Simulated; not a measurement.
# Rb4Pt2Br11I, LDA: a self-consistent calculation at fixed positions

Program: an electronic-structure code (development build), plane waves with its own PAW datasets. The cell is a crystal's, with a point defect. It was generated, and needn't be a real material.

## Input

Lengths are in Å, energies in eV and positions fractional. Keys for the starting density, mixing and convergence are left out.

```yaml
crystal:
  lattice:
    - [-5.126711, 0.001161, 5.129743]
    - [5.07642, -0.045122, 5.079452]
    - [-0.046284, 10.223579, -0.043961]
  atoms:
    - { symbol: Rb, position: [0.994859, 0.536383, 0.232392] }
    - { symbol: Rb, position: [0.483321, 0.971741, 0.751383] }
    - { symbol: Rb, position: [0.966979, 0.488766, 0.755232] }
    - { symbol: Rb, position: [0.497337, 0.963549, 0.244028] }
    - { symbol: Pt, position: [0.000451, 0.012213, 0.000324] }
    - { symbol: Pt, position: [0.532081, 0.479493, 0.484374] }
    - { symbol: Br, position: [0.253651, 0.764559, 0.499147] }
    - { symbol: Br, position: [0.783663, 0.223583, 0.997836] }
    - { symbol: Br, position: [0.016029, 0.012249, 0.257642] }
    - { symbol: I, position: [0.532771, 0.467369, 0.733406] }
    - { symbol: Br, position: [0.282308, 0.773548, 0.980883] }
    - { symbol: Br, position: [0.704249, 0.194608, 0.525085] }
    - { symbol: Br, position: [0.970234, 0.967734, 0.725667] }
    - { symbol: Br, position: [0.495191, 0.464224, 0.239788] }
    - { symbol: Br, position: [0.249972, 0.251468, 0.991854] }
    - { symbol: Br, position: [0.748572, 0.701969, 0.477367] }
    - { symbol: Br, position: [0.210479, 0.222205, 0.518717] }
    - { symbol: Br, position: [0.735272, 0.769867, 0.995641] }
kpoints:
  mp_grid: { grid: [3, 3, 2], shift: [0.0, 0.5, 0.0] }
magnetization:
  spin_polarized: false
scf:
  occupations: { method: gaussian, width: 0.0573 }
  lower_state_search: "off"
hamiltonian:
  pseudopotentials: { kind: paw }
  xc: lda
basis:
  ecutwfc: 420
```

## Result

- Free energy: -74175.8356 eV per cell, -4120.8798 eV per atom (its zero depends on the PAW datasets)
- Energy extrapolated to zero smearing: -74175.8355 eV per cell
- Valence electrons: 166
- k-points at the start of the run: 10
- Spin: not polarised

Electrons near each atom are the smooth valence density's integral over a sphere (radii in Å: Rb 1.40, Pt 1.40, Br 1.40, I 1.40). The spheres may overlap, only waves up to 11 Å⁻¹ are summed, and the values aren't ionic charges.

| Atom | Electrons |
|---|---|
| Rb 1 | 7.44 |
| Rb 2 | 7.47 |
| Rb 3 | 7.46 |
| Rb 4 | 7.44 |
| Pt 5 | 17.02 |
| Pt 6 | 17.08 |
| Br 7 | 5.96 |
| Br 8 | 6.38 |
| Br 9 | 5.96 |
| I 10 | 15.17 |
| Br 11 | 6.05 |
| Br 12 | 6.09 |
| Br 13 | 5.95 |
| Br 14 | 6.06 |
| Br 15 | 6.05 |
| Br 16 | 6.27 |
| Br 17 | 5.93 |
| Br 18 | 6.03 |

Long-wave Fourier components of the smooth valence density, as its integral over the cell times exp(-iG·r), in electrons:

| h k l | d, Å | Re | Im |
|---|---|---|---|
| 0 0 1 | 10.223 | -0.81 | 10.1 |
| 1 0 0 | 7.252 | -9.85 | 7.30 |
| 0 1 0 | 7.181 | -4.52 | -2.66 |
| 1 0 1 | 5.916 | 27.6 | -10.8 |
| 1 0 -1 | 5.914 | 35.0 | 4.26 |
| 0 1 -1 | 5.911 | 26.7 | 7.70 |
| 0 1 1 | 5.842 | 34.9 | -5.80 |
| 0 0 2 | 5.112 | 14.8 | -2.33 |
| 1 1 0 | 5.104 | 32.0 | -6.95 |
| 1 -1 0 | 5.101 | 30.8 | -8.94 |
| 1 1 -1 | 4.583 | -4.45 | -8.58 |
| 1 -1 1 | 4.581 | 1.79 | 14.7 |
| 1 1 1 | 4.551 | -1.75 | 7.13 |
| 1 -1 -1 | 4.548 | -5.40 | 5.50 |

This state isn't known to be the ground state.
